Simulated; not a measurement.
# Ca2C2O6, BLYP: a self-consistent calculation at fixed positions

Program: an electronic-structure code (development build), plane waves with its own PAW datasets. The cell matches entry 9014415 of the Crystallography Open Database, at 0.998 times its volume per atom.

## Input

Lengths are in Å, energies in eV and positions fractional. Keys for the starting density, mixing and convergence are left out.

```yaml
crystal:
  lattice:
    - [2.48600304, 1.43529346, 5.75343696]
    - [-2.48600304, 1.43529346, 5.75343696]
    - [0.0, -2.87058693, 5.75343696]
  atoms:
    - { symbol: Ca, position: [0.0, 0.0, 0.0] }
    - { symbol: Ca, position: [0.5, 0.5, 0.5] }
    - { symbol: C, position: [0.25, 0.25, 0.25] }
    - { symbol: C, position: [0.75, 0.75, 0.75] }
    - { symbol: O, position: [0.51, 0.99, 0.25] }
    - { symbol: O, position: [0.25, 0.51, 0.99] }
    - { symbol: O, position: [0.99, 0.25, 0.51] }
    - { symbol: O, position: [0.49, 0.01, 0.75] }
    - { symbol: O, position: [0.75, 0.49, 0.01] }
    - { symbol: O, position: [0.01, 0.75, 0.49] }
kpoints:
  mp_grid: { grid: [4, 4, 4], shift: [0.0, 0.0, 0.0] }
magnetization:
  spin_polarized: false
scf:
  occupations: { method: tetrahedron }
hamiltonian:
  pseudopotentials: { kind: paw }
  xc: blyp
basis:
  ecutwfc: 420
```

## Result

- Free energy: -7573.4055 eV per cell, -757.3406 eV per atom (its zero depends on the PAW datasets)
- Valence electrons: 64
- k-points at the start of the run: 13
- Spin: not polarised

Electrons near each atom are the smooth valence density's integral over a sphere (radii in Å: Ca 1.40, C 1.06, O 0.95). The spheres may overlap, only waves up to 11 Å⁻¹ are summed, and the values aren't ionic charges.

| Atom | Electrons |
|---|---|
| Ca 1 | 8.55 |
| Ca 2 | 8.55 |
| C 3 | 5.88 |
| C 4 | 5.88 |
| O 5 | 5.98 |
| O 6 | 5.98 |
| O 7 | 5.98 |
| O 8 | 5.98 |
| O 9 | 5.98 |
| O 10 | 5.98 |

Long-wave Fourier components of the smooth valence density, as its integral over the cell times exp(-iG·r), in electrons:

| h k l | d, Å | Re | Im |
|---|---|---|---|
| 1 0 1 | 3.853 | -0.43 | 0.00 |
| 0 1 1 | 3.853 | -0.43 | 0.00 |
| 1 1 0 | 3.853 | -0.43 | 0.00 |
| 2 1 1 | 3.048 | 23.4 | 0.00 |
| 1 1 2 | 3.048 | 23.4 | 0.00 |
| 1 2 1 | 3.048 | 23.4 | 0.00 |
| 2 2 2 | 2.877 | -19.4 | 0.00 |
| 1 -1 0 | 2.486 | 3.79 | 0.00 |
| 0 1 -1 | 2.486 | 3.79 | 0.00 |
| 1 0 -1 | 2.486 | 3.79 | 0.00 |
| 2 0 1 | 2.282 | -15.3 | 0.00 |
| 0 2 1 | 2.282 | 15.3 | 0.00 |
| 1 0 2 | 2.282 | 15.3 | 0.00 |
| 0 1 2 | 2.282 | -15.3 | 0.00 |

This state isn't known to be the ground state.
